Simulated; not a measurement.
# Cr3Se4, r2SCAN: a self-consistent calculation at fixed positions

Program: an electronic-structure code (development build), plane waves with its own PAW datasets. The cell is a slab in vacuum. It was generated, and needn't be a real material.

## Input

Lengths are in Å, energies in eV and positions fractional. Keys for the starting density, mixing and convergence are left out.

```yaml
crystal:
  lattice:
    - [3.654685, 0.0, 0.0]
    - [-0.004721, 6.417234, 0.0]
    - [0.0, 0.0, 17.851948]
  atoms:
    - { symbol: Cr, position: [0.529204, 0.446522, 0.049448], spin: 3.0 }
    - { symbol: Cr, position: [0.573889, 0.453512, 0.216682], spin: 3.0 }
    - { symbol: Cr, position: [0.120359, 0.933955, 0.19541], spin: 3.0 }
    - { symbol: Se, position: [0.101563, 0.313887, 0.111482] }
    - { symbol: Se, position: [0.543716, 0.114057, 0.281742] }
    - { symbol: Se, position: [0.585006, 0.78438, 0.119221] }
    - { symbol: Se, position: [0.114821, 0.634422, 0.285336] }
kpoints:
  mp_grid: { grid: [5, 3, 1], shift: [0.0, 0.5, 0.0] }
magnetization:
  spin_polarized: true
scf:
  occupations: { method: fermi_dirac }
hamiltonian:
  pseudopotentials: { kind: paw }
  xc: r2scan
basis:
  ecutwfc: 500
```

## Result

- Free energy: -32063.2491 eV per cell, -4580.4642 eV per atom (its zero depends on the PAW datasets)
- Energy extrapolated to zero smearing: -32063.2201 eV per cell
- Valence electrons: 106
- k-points at the start of the run: 8
- Spin: collinear
- Total spin moment of the cell: about 10.0 μB

Electrons near each atom are the smooth valence density's integral over a sphere (radii in Å: Cr 1.40, Se 1.40). The spheres may overlap, only waves up to 11 Å⁻¹ are summed, and the values aren't ionic charges. The spin moments are the program's own, from other spheres that don't overlap.

| Atom | Electrons | Spin moment, μB |
|---|---|---|
| Cr 1 | 13.41 | 3.15 |
| Cr 2 | 13.16 | 2.97 |
| Cr 3 | 13.19 | 2.95 |
| Se 4 | 15.40 | -0.10 |
| Se 5 | 15.02 | -0.21 |
| Se 6 | 15.19 | -0.14 |
| Se 7 | 15.08 | -0.23 |

Long-wave Fourier components of the smooth valence density, as its integral over the cell times exp(-iG·r), in electrons:

| h k l | d, Å | Re | Im |
|---|---|---|---|
| 0 0 1 | 17.852 | 37.6 | -82.6 |
| 0 0 2 | 8.926 | -35.7 | -39.2 |
| 0 1 0 | 6.417 | -13.5 | -0.51 |
| 0 1 1 | 6.039 | -9.56 | 1.49 |
| 0 1 -1 | 6.039 | -14.0 | -7.93 |
| 0 0 3 | 5.951 | -9.78 | 5.87 |
| 0 1 2 | 5.210 | -9.69 | 0.94 |
| 0 1 -2 | 5.210 | -8.55 | -12.7 |
| 0 0 4 | 4.463 | 5.46 | -17.4 |
| 0 1 3 | 4.363 | -11.4 | 3.80 |
| 0 1 -3 | 4.363 | -4.00 | -13.7 |
| 0 1 4 | 3.664 | -10.6 | 8.91 |
| 0 1 -4 | 3.664 | 1.28 | -15.7 |
| 1 0 0 | 3.655 | -15.3 | -6.48 |

This state isn't known to be the ground state.
